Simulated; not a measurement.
# Na2I6, Hartree-Fock: a self-consistent calculation at fixed positions

Program: an electronic-structure code (development build), plane waves with its own PAW datasets. The cell is a known structure type with other elements put in, at an estimated volume. It was generated, and needn't be a real material.

## Input

Lengths are in Å, energies in eV and positions fractional. Keys for the starting density, mixing and convergence are left out.

```yaml
crystal:
  lattice:
    - [3.66724, 6.351842, 0.0]
    - [-3.66724, 6.351842, 0.0]
    - [0.0, 0.0, 6.717372]
  atoms:
    - { symbol: Na, position: [0.0, 0.0, 0.0] }
    - { symbol: Na, position: [0.0, 0.0, 0.5] }
    - { symbol: I, position: [0.325, 0.675, 0.25] }
    - { symbol: I, position: [0.325, 0.0, 0.75] }
    - { symbol: I, position: [0.0, 0.325, 0.25] }
    - { symbol: I, position: [0.675, 0.325, 0.75] }
    - { symbol: I, position: [0.675, 0.0, 0.25] }
    - { symbol: I, position: [0.0, 0.675, 0.75] }
kpoints:
  mp_grid: { grid: [2, 2, 2], shift: [0, 0, 0] }
magnetization:
  spin_polarized: false
scf:
  occupations: { method: fermi_dirac }
hamiltonian:
  pseudopotentials: { kind: paw }
  xc: hf
basis:
  ecutwfc: 420
```

## Result

The hybrid ran on the mesh above. Its free energy and density were then corrected to a 3×3×3 mesh, by adding the change that a PBE run showed between the two meshes.

- Free energy: -47651.7866 eV per cell, -5956.4733 eV per atom (its zero depends on the PAW datasets)
- Valence electrons: 120
- k-points at the start of the run: 4
- Spin: not polarised

Electrons near each atom are the smooth valence density's integral over a sphere (radii in Å: Na 1.40, I 1.40). The spheres may overlap, only waves up to 11 Å⁻¹ are summed, and the values aren't ionic charges.

| Atom | Electrons |
|---|---|
| Na 1 | 8.44 |
| Na 2 | 8.44 |
| I 3 | 14.93 |
| I 4 | 14.93 |
| I 5 | 14.93 |
| I 6 | 14.93 |
| I 7 | 14.93 |
| I 8 | 14.93 |

Long-wave Fourier components of the smooth valence density, as its integral over the cell times exp(-iG·r), in electrons:

| h k l | d, Å | Re | Im |
|---|---|---|---|
| 0 1 0 | 6.352 | 19.0 | 0.00 |
| 1 0 0 | 6.352 | 19.0 | 0.00 |
| 1 1 0 | 6.352 | 19.0 | 0.00 |
| 1 2 0 | 3.667 | -20.6 | 0.00 |
| 2 1 0 | 3.667 | -20.6 | 0.00 |
| 1 -1 0 | 3.667 | -20.6 | 0.00 |
| 0 0 2 | 3.359 | -52.3 | 0.00 |
| 1 2 1 | 3.219 | 55.0 | 0.00 |
| 1 2 -1 | 3.219 | -55.0 | 0.00 |
| 2 1 1 | 3.219 | -55.0 | 0.00 |
| 2 1 -1 | 3.219 | 55.0 | 0.00 |
| 1 -1 1 | 3.219 | 55.0 | 0.00 |
| 1 -1 -1 | 3.219 | -55.0 | 0.00 |
| 0 2 0 | 3.176 | 9.95 | 0.00 |

This state isn't known to be the ground state.
